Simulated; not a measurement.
# BPrPd3AgHg2Ti, a composed functional: a self-consistent calculation at fixed positions

Program: an electronic-structure code (development build), plane waves with its own PAW datasets. The cell is a stack of two films. It was generated, and needn't be a real material.

## Input

Lengths are in Å, energies in eV and positions fractional. Keys for the starting density, mixing and convergence are left out.

```yaml
crystal:
  lattice:
    - [4.325094, -0.030341, 0.03164]
    - [0.030341, -4.176638, 0.050204]
    - [0.067458, -0.107039, 9.479652]
  atoms:
    - { symbol: B, position: [0.061697, 0.92902, 0.370158] }
    - { symbol: Pr, position: [0.480767, 0.42019, 0.116705] }
    - { symbol: Pd, position: [0.023485, 0.434085, 0.338429] }
    - { symbol: Pd, position: [0.507028, 0.920981, 0.344047] }
    - { symbol: Pd, position: [0.997675, 0.896514, 0.116484] }
    - { symbol: Ag, position: [0.14029, 0.098145, 0.857331] }
    - { symbol: Hg, position: [0.601638, 0.068118, 0.648946] }
    - { symbol: Hg, position: [0.122276, 0.525663, 0.626392] }
    - { symbol: Ti, position: [0.614387, 0.553805, 0.839985] }
kpoints:
  mp_grid: { grid: [4, 4, 2], shift: [0.0, 0.5, 0.5] }
magnetization:
  spin_polarized: false
scf:
  occupations: { method: fermi_dirac, width: 0.0175 }
  lower_state_search: standard
hamiltonian:
  pseudopotentials: { kind: paw }
  xc: { exchange: r2scan, correlation: pbe }
basis:
  ecutwfc: 500
```

## Result

- Free energy: -65817.9895 eV per cell, -7313.1099 eV per atom (its zero depends on the PAW datasets)
- Energy extrapolated to zero smearing: -65817.9832 eV per cell
- Valence electrons: 141
- k-points at the start of the run: 16
- Spin: not polarised

Electrons near each atom are the smooth valence density's integral over a sphere (radii in Å: B 1.15, Pr 1.40, Pd 1.40, Ag 1.40, Hg 1.40, Ti 1.40). The spheres may overlap, only waves up to 11 Å⁻¹ are summed, and the values aren't ionic charges.

| Atom | Electrons |
|---|---|
| B 1 | 2.94 |
| Pr 2 | 10.51 |
| Pd 3 | 17.50 |
| Pd 4 | 17.46 |
| Pd 5 | 17.35 |
| Ag 6 | 18.18 |
| Hg 7 | 18.71 |
| Hg 8 | 18.66 |
| Ti 9 | 10.71 |

Long-wave Fourier components of the smooth valence density, as its integral over the cell times exp(-iG·r), in electrons:

| h k l | d, Å | Re | Im |
|---|---|---|---|
| 0 0 1 | 9.477 | -6.16 | 2.31 |
| 0 0 2 | 4.739 | -22.5 | -2.03 |
| 1 0 0 | 4.324 | 9.58 | -10.5 |
| 0 1 0 | 4.176 | 8.26 | -3.12 |
| 1 0 1 | 3.955 | 8.07 | -7.17 |
| 1 0 -1 | 3.913 | 3.90 | 4.37 |
| 0 1 1 | 3.854 | 19.4 | -0.08 |
| 0 1 -1 | 3.789 | -4.43 | 1.00 |
| 1 0 2 | 3.217 | 8.42 | -3.16 |
| 1 0 -2 | 3.172 | -1.52 | 0.33 |
| 0 1 2 | 3.169 | 3.68 | 4.96 |
| 0 0 3 | 3.159 | 17.1 | 0.72 |
| 0 1 -2 | 3.097 | -6.35 | 0.30 |
| 1 1 0 | 3.025 | -15.8 | 4.49 |

This state isn't known to be the ground state.
